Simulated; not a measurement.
# Sn4Ca4Ho4, PBE: a self-consistent calculation at fixed positions

Program: an electronic-structure code (development build), plane waves with its own PAW datasets. The cell is a known structure type with other elements put in, then strained and with its atoms displaced. It was generated, and needn't be a real material.

## Input

Lengths are in Å, energies in eV and positions fractional. Keys for the starting density, mixing and convergence are left out.

```yaml
crystal:
  lattice:
    - [8.084843, -0.143039, -0.061251]
    - [-0.087783, 4.889832, 0.316008]
    - [-0.070445, 0.59221, 9.120667]
  atoms:
    - { symbol: Sn, position: [0.262474, 0.243132, 0.424095] }
    - { symbol: Sn, position: [0.222694, 0.694386, 0.882113] }
    - { symbol: Sn, position: [0.77045, 0.217377, 0.11297] }
    - { symbol: Sn, position: [0.715485, 0.757016, 0.600305] }
    - { symbol: Ca, position: [0.169488, 0.214634, 0.054457] }
    - { symbol: Ca, position: [0.358943, 0.744848, 0.593727] }
    - { symbol: Ca, position: [0.665336, 0.26653, 0.419809] }
    - { symbol: Ca, position: [0.825283, 0.724023, 0.91581] }
    - { symbol: Ho, position: [0.037617, 0.209361, 0.690384] }
    - { symbol: Ho, position: [0.467103, 0.750317, 0.187077] }
    - { symbol: Ho, position: [0.521053, 0.21638, 0.829684] }
    - { symbol: Ho, position: [0.991243, 0.687179, 0.281766] }
kpoints:
  mp_grid: { grid: [3, 4, 2], shift: [0.5, 0.0, 0.5] }
magnetization:
  spin_polarized: false
scf:
  occupations: { method: fermi_dirac }
  lower_state_search: "off"
hamiltonian:
  pseudopotentials: { kind: paw }
  xc: pbe
basis:
  ecutwfc: 420
```

## Result

- Free energy: -76637.3957 eV per cell, -6386.4496 eV per atom (its zero depends on the PAW datasets)
- Energy extrapolated to zero smearing: -76635.9335 eV per cell
- Valence electrons: 180
- k-points at the start of the run: 12
- Spin: not polarised

Electrons near each atom are the smooth valence density's integral over a sphere (radii in Å: Sn 1.40, Ca 1.40, Ho 1.40). The spheres may overlap, only waves up to 11 Å⁻¹ are summed, and the values aren't ionic charges.

| Atom | Electrons |
|---|---|
| Sn 1 | 12.39 |
| Sn 2 | 12.47 |
| Sn 3 | 12.41 |
| Sn 4 | 12.42 |
| Ca 5 | 8.59 |
| Ca 6 | 8.64 |
| Ca 7 | 8.55 |
| Ca 8 | 8.55 |
| Ho 9 | 18.90 |
| Ho 10 | 18.88 |
| Ho 11 | 18.90 |
| Ho 12 | 18.87 |

Long-wave Fourier components of the smooth valence density, as its integral over the cell times exp(-iG·r), in electrons:

| h k l | d, Å | Re | Im |
|---|---|---|---|
| 0 0 1 | 9.063 | 4.17 | 2.38 |
| 1 0 0 | 8.081 | -1.72 | -4.16 |
| 1 0 -1 | 6.067 | -8.64 | 2.99 |
| 1 0 1 | 5.996 | -1.41 | -0.60 |
| 0 1 0 | 4.857 | 0.21 | -0.69 |
| 0 0 2 | 4.532 | -20.3 | -2.97 |
| 0 1 1 | 4.530 | 22.2 | 10.1 |
| 1 -1 0 | 4.227 | -4.85 | 4.57 |
| 1 1 0 | 4.101 | -5.90 | -0.64 |
| 0 1 -1 | 4.069 | -20.1 | -6.75 |
| 2 0 0 | 4.040 | 8.84 | -6.39 |
| 1 -1 -1 | 4.017 | -14.0 | -14.1 |
| 1 0 -2 | 3.973 | -18.4 | 3.35 |
| 1 0 2 | 3.933 | 4.90 | -2.68 |

This state isn't known to be the ground state.
